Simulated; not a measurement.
# Cd2Li2O2, r2SCAN: a self-consistent calculation at fixed positions

Program: an electronic-structure code (development build), plane waves with its own PAW datasets. The cell is a known structure type with other elements put in, at an estimated volume. It was generated, and needn't be a real material.

## Input

Lengths are in Å, energies in eV and positions fractional. Keys for the starting density, mixing and convergence are left out.

```yaml
crystal:
  lattice:
    - [3.28556, 0.0, 0.0]
    - [0.0, 3.28556, 0.0]
    - [0.0, 0.0, 7.53934]
  atoms:
    - { symbol: Cd, position: [0.25, 0.25, 0.649] }
    - { symbol: Cd, position: [0.75, 0.75, 0.351] }
    - { symbol: Li, position: [0.25, 0.25, 0.206] }
    - { symbol: Li, position: [0.75, 0.75, 0.794] }
    - { symbol: O, position: [0.75, 0.25, 0.0] }
    - { symbol: O, position: [0.25, 0.75, 0.0] }
kpoints:
  mp_grid: { grid: [6, 6, 3], shift: [0.0, 0.0, 0.5] }
magnetization:
  spin_polarized: false
scf:
  occupations: { method: cold, width: 0.1873 }
  lower_state_search: "off"
hamiltonian:
  pseudopotentials: { kind: paw }
  xc: r2scan
basis:
  ecutwfc: 500
```

## Result

- Free energy: -18078.6439 eV per cell, -3013.1073 eV per atom (its zero depends on the PAW datasets)
- Energy extrapolated to zero smearing: -18078.6438 eV per cell
- Valence electrons: 58
- k-points at the start of the run: 20
- Spin: not polarised

Electrons near each atom are the smooth valence density's integral over a sphere (radii in Å: Cd 1.40, Li 1.40, O 0.95). The spheres may overlap, only waves up to 11 Å⁻¹ are summed, and the values aren't ionic charges.

| Atom | Electrons |
|---|---|
| Cd 1 | 18.73 |
| Cd 2 | 18.73 |
| Li 3 | 3.06 |
| Li 4 | 3.06 |
| O 5 | 5.31 |
| O 6 | 5.31 |

Long-wave Fourier components of the smooth valence density, as its integral over the cell times exp(-iG·r), in electrons:

| h k l | d, Å | Re | Im |
|---|---|---|---|
| 0 0 1 | 7.539 | -8.94 | 0.00 |
| 0 0 2 | 3.770 | -2.59 | 0.00 |
| 0 1 1 | 3.012 | 18.1 | 0.00 |
| 0 1 -1 | 3.012 | -18.1 | 0.00 |
| 1 0 1 | 3.012 | 18.1 | 0.00 |
| 1 0 -1 | 3.012 | -18.1 | 0.00 |
| 0 0 3 | 2.513 | 27.3 | 0.00 |
| 0 1 2 | 2.477 | -23.9 | 0.00 |
| 0 1 -2 | 2.477 | 23.9 | 0.00 |
| 1 0 2 | 2.477 | -23.9 | 0.00 |
| 1 0 -2 | 2.477 | 23.9 | 0.00 |
| 1 1 0 | 2.323 | -17.9 | 0.00 |
| 1 -1 0 | 2.323 | 17.9 | 0.00 |
| 1 1 1 | 2.220 | 18.2 | 0.00 |

This state isn't known to be the ground state.
